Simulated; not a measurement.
# Cs2S6Ag2, B3LYP: a self-consistent calculation at fixed positions

Program: an electronic-structure code (development build), plane waves with its own PAW datasets. The cell is a known structure type with other elements put in, at an estimated volume. It was generated, and needn't be a real material.

## Input

Lengths are in Å, energies in eV and positions fractional. Keys for the starting density, mixing and convergence are left out.

```yaml
crystal:
  lattice:
    - [3.534872, 6.122578, 0.0]
    - [-3.534872, 6.122578, 0.0]
    - [0.0, 0.0, 5.893079]
  atoms:
    - { symbol: Cs, position: [0.3333, 0.3334, 0.75] }
    - { symbol: Cs, position: [0.6666, 0.6667, 0.25] }
    - { symbol: S, position: [0.15754, 0.15754, 0.25] }
    - { symbol: S, position: [0.84246, 0.31508, 0.75] }
    - { symbol: S, position: [0.68492, 0.15754, 0.25] }
    - { symbol: S, position: [0.84246, 0.84246, 0.75] }
    - { symbol: S, position: [0.15754, 0.68492, 0.25] }
    - { symbol: S, position: [0.31508, 0.84246, 0.75] }
    - { symbol: Ag, position: [0.0, 0.0, 0.0] }
    - { symbol: Ag, position: [0.0, 0.0, 0.5] }
kpoints:
  mp_grid: { grid: [2, 2, 2], shift: [0, 0, 0] }
magnetization:
  spin_polarized: false
scf:
  occupations: { method: fermi_dirac, width: 0.0109 }
hamiltonian:
  pseudopotentials: { kind: paw }
  xc: b3lyp
basis:
  ecutwfc: 420
```

## Result

The hybrid ran on the mesh above. Its free energy and density were then corrected to a 3×3×3 mesh, by adding the change that a BLYP run showed between the two meshes.

- Free energy: -32021.0087 eV per cell, -3202.1009 eV per atom (its zero depends on the PAW datasets)
- Valence electrons: 92
- k-points at the start of the run: 6
- Spin: not polarised

Electrons near each atom are the smooth valence density's integral over a sphere (radii in Å: Cs 1.40, S 1.32, Ag 1.40). The spheres may overlap, only waves up to 11 Å⁻¹ are summed, and the values aren't ionic charges.

| Atom | Electrons |
|---|---|
| Cs 1 | 6.70 |
| Cs 2 | 6.70 |
| S 3 | 5.21 |
| S 4 | 5.21 |
| S 5 | 5.21 |
| S 6 | 5.21 |
| S 7 | 5.21 |
| S 8 | 5.21 |
| Ag 9 | 18.39 |
| Ag 10 | 18.39 |

Long-wave Fourier components of the smooth valence density, as its integral over the cell times exp(-iG·r), in electrons:

| h k l | d, Å | Re | Im |
|---|---|---|---|
| 1 1 0 | 6.123 | 34.0 | 0.00 |
| 1 0 0 | 6.123 | 34.1 | 0.00 |
| 0 1 0 | 6.123 | 34.1 | 0.00 |
| 1 1 1 | 4.246 | -2.77 | 0.00 |
| 1 1 -1 | 4.246 | 2.77 | 0.00 |
| 1 0 1 | 4.246 | 2.76 | 0.00 |
| 1 0 -1 | 4.246 | -2.76 | 0.00 |
| 0 1 1 | 4.246 | 2.76 | 0.00 |
| 0 1 -1 | 4.246 | -2.76 | 0.00 |
| 2 1 0 | 3.535 | 28.8 | 0.00 |
| 1 2 0 | 3.535 | 28.8 | 0.00 |
| 1 -1 0 | 3.535 | 28.8 | 0.00 |
| 2 2 0 | 3.061 | 14.4 | 0.00 |
| 2 0 0 | 3.061 | 14.4 | 0.00 |

This state isn't known to be the ground state.
